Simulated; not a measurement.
# Eu2As2Mn2F2, PBE: a self-consistent calculation at fixed positions

Program: an electronic-structure code (development build), plane waves with its own PAW datasets. The cell is strained, with displaced atoms. It was generated, and needn't be a real material.

## Input

Lengths are in Å, energies in eV and positions fractional. Keys for the starting density, mixing and convergence are left out.

```yaml
crystal:
  lattice:
    - [4.039311, 0.025649, 0.028401]
    - [0.025649, 4.038713, -0.052006]
    - [0.062583, -0.1146, 8.931491]
  atoms:
    - { symbol: Eu, position: [0.504157, 0.041593, 0.343817] }
    - { symbol: Eu, position: [0.956119, 0.455557, 0.649175] }
    - { symbol: As, position: [0.994026, 0.56712, 0.168451] }
    - { symbol: As, position: [0.511325, 0.968284, 0.812648] }
    - { symbol: Mn, position: [0.966932, 0.989154, 0.004139] }
    - { symbol: Mn, position: [0.547856, 0.474232, 0.020769] }
    - { symbol: F, position: [0.485783, 0.488393, 0.495127] }
    - { symbol: F, position: [0.981027, 0.010486, 0.530109] }
kpoints:
  mp_grid: { grid: [5, 5, 2], shift: [0.5, 0.0, 0.5] }
magnetization:
  spin_polarized: false
scf:
  occupations: { method: fermi_dirac }
  lower_state_search: "off"
hamiltonian:
  pseudopotentials: { kind: paw }
  xc: pbe
basis:
  ecutwfc: 420
```

## Result

- Free energy: -36652.6826 eV per cell, -4581.5853 eV per atom (its zero depends on the PAW datasets)
- Energy extrapolated to zero smearing: -36651.7408 eV per cell
- Valence electrons: 108
- k-points at the start of the run: 25
- Spin: not polarised

Electrons near each atom are the smooth valence density's integral over a sphere (radii in Å: Eu 1.40, As 1.40, Mn 1.40, F 0.96). The spheres may overlap, only waves up to 11 Å⁻¹ are summed, and the values aren't ionic charges.

| Atom | Electrons |
|---|---|
| Eu 1 | 14.75 |
| Eu 2 | 14.87 |
| As 3 | 14.37 |
| As 4 | 14.07 |
| Mn 5 | 14.48 |
| Mn 6 | 14.46 |
| F 7 | 6.74 |
| F 8 | 6.77 |

Long-wave Fourier components of the smooth valence density, as its integral over the cell times exp(-iG·r), in electrons:

| h k l | d, Å | Re | Im |
|---|---|---|---|
| 0 0 1 | 8.929 | 9.60 | -0.81 |
| 0 0 2 | 4.464 | 12.8 | -8.05 |
| 1 0 0 | 4.039 | -0.18 | 11.2 |
| 0 1 0 | 4.037 | 0.99 | -1.16 |
| 0 1 -1 | 3.715 | -2.02 | 2.46 |
| 1 0 1 | 3.700 | -0.71 | 4.54 |
| 1 0 -1 | 3.660 | 3.79 | 3.93 |
| 0 1 1 | 3.644 | 1.78 | 10.3 |
| 0 1 -2 | 3.034 | -4.31 | -35.8 |
| 1 0 2 | 3.017 | 6.30 | -30.2 |
| 0 0 3 | 2.976 | 9.07 | -4.62 |
| 1 0 -2 | 2.974 | -0.34 | 37.2 |
| 0 1 2 | 2.957 | -1.53 | 28.2 |
| 1 1 0 | 2.874 | -5.26 | 2.71 |

This state isn't known to be the ground state.
